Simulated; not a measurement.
# Ge2O2KNi, a composed functional: a self-consistent calculation at fixed positions

Program: an electronic-structure code (development build), plane waves with its own PAW datasets. The cell is a known structure type with other elements put in, at an estimated volume. It was generated, and needn't be a real material.

## Input

Lengths are in Å, energies in eV and positions fractional. Keys for the starting density, mixing and convergence are left out.

```yaml
crystal:
  lattice:
    - [1.308615, -3.997792, 0.0]
    - [0.0, 2.213071, -3.577309]
    - [5.452295, 3.997792, 0.0]
  atoms:
    - { symbol: Ge, position: [0.356, 0.644, 0.068] }
    - { symbol: Ge, position: [0.644, 0.356, 0.932] }
    - { symbol: O, position: [0.102, 0.898, 0.306] }
    - { symbol: O, position: [0.898, 0.102, 0.694] }
    - { symbol: K, position: [0.5, 0.5, 0.5] }
    - { symbol: Ni, position: [0.0, 0.0, 0.0], spin: 2.0 }
kpoints:
  mp_grid: { grid: [5, 5, 3], shift: [0, 0, 0] }
magnetization:
  spin_polarized: true
scf:
  occupations: { method: fermi_dirac }
hamiltonian:
  pseudopotentials: { kind: paw }
  xc:
    exchange: hjs_pbesol
    correlation: pbesol
    exx: { coeff: 0.328, omega: 0.172 }
basis:
  ecutwfc: 420
```

## Result

- Free energy: -17002.3328 eV per cell, -2833.7221 eV per atom (its zero depends on the PAW datasets)
- Energy extrapolated to zero smearing: -17002.3170 eV per cell
- Valence electrons: 67
- k-points at the start of the run: 24
- Spin: collinear
- Total spin moment of the cell: about -0.2 μB

Electrons near each atom are the smooth valence density's integral over a sphere (radii in Å: Ge 1.40, O 0.95, K 1.40, Ni 1.38). The spheres may overlap, only waves up to 11 Å⁻¹ are summed, and the values aren't ionic charges. The spin moments are the program's own, from other spheres that don't overlap.

| Atom | Electrons | Spin moment, μB |
|---|---|---|
| Ge 1 | 12.94 | -0.03 |
| Ge 2 | 12.94 | -0.03 |
| O 3 | 5.49 | -0.19 |
| O 4 | 5.49 | -0.19 |
| K 5 | 7.99 | 0.00 |
| Ni 6 | 18.38 | 0.27 |

Long-wave Fourier components of the smooth valence density, as its integral over the cell times exp(-iG·r), in electrons:

| h k l | d, Å | Re | Im |
|---|---|---|---|
| 0 0 1 | 6.310 | 27.8 | 0.00 |
| 1 0 0 | 3.577 | 3.92 | 0.00 |
| 1 -1 -1 | 3.577 | 3.92 | 0.00 |
| 0 1 0 | 3.577 | 3.92 | 0.00 |
| 1 -1 0 | 3.400 | 17.9 | 0.00 |
| 1 0 -1 | 3.400 | 17.9 | 0.00 |
| 0 1 1 | 3.400 | 17.9 | 0.00 |
| 0 0 2 | 3.155 | 25.3 | 0.00 |
| 1 0 1 | 2.887 | -5.85 | 0.00 |
| 1 -1 -2 | 2.887 | -5.85 | 0.00 |
| 0 1 -1 | 2.887 | -5.85 | 0.00 |
| 1 0 -2 | 2.625 | 3.47 | 0.00 |
| 1 -1 1 | 2.625 | 3.47 | 0.00 |
| 0 1 2 | 2.625 | 3.47 | 0.00 |

This state isn't known to be the ground state.
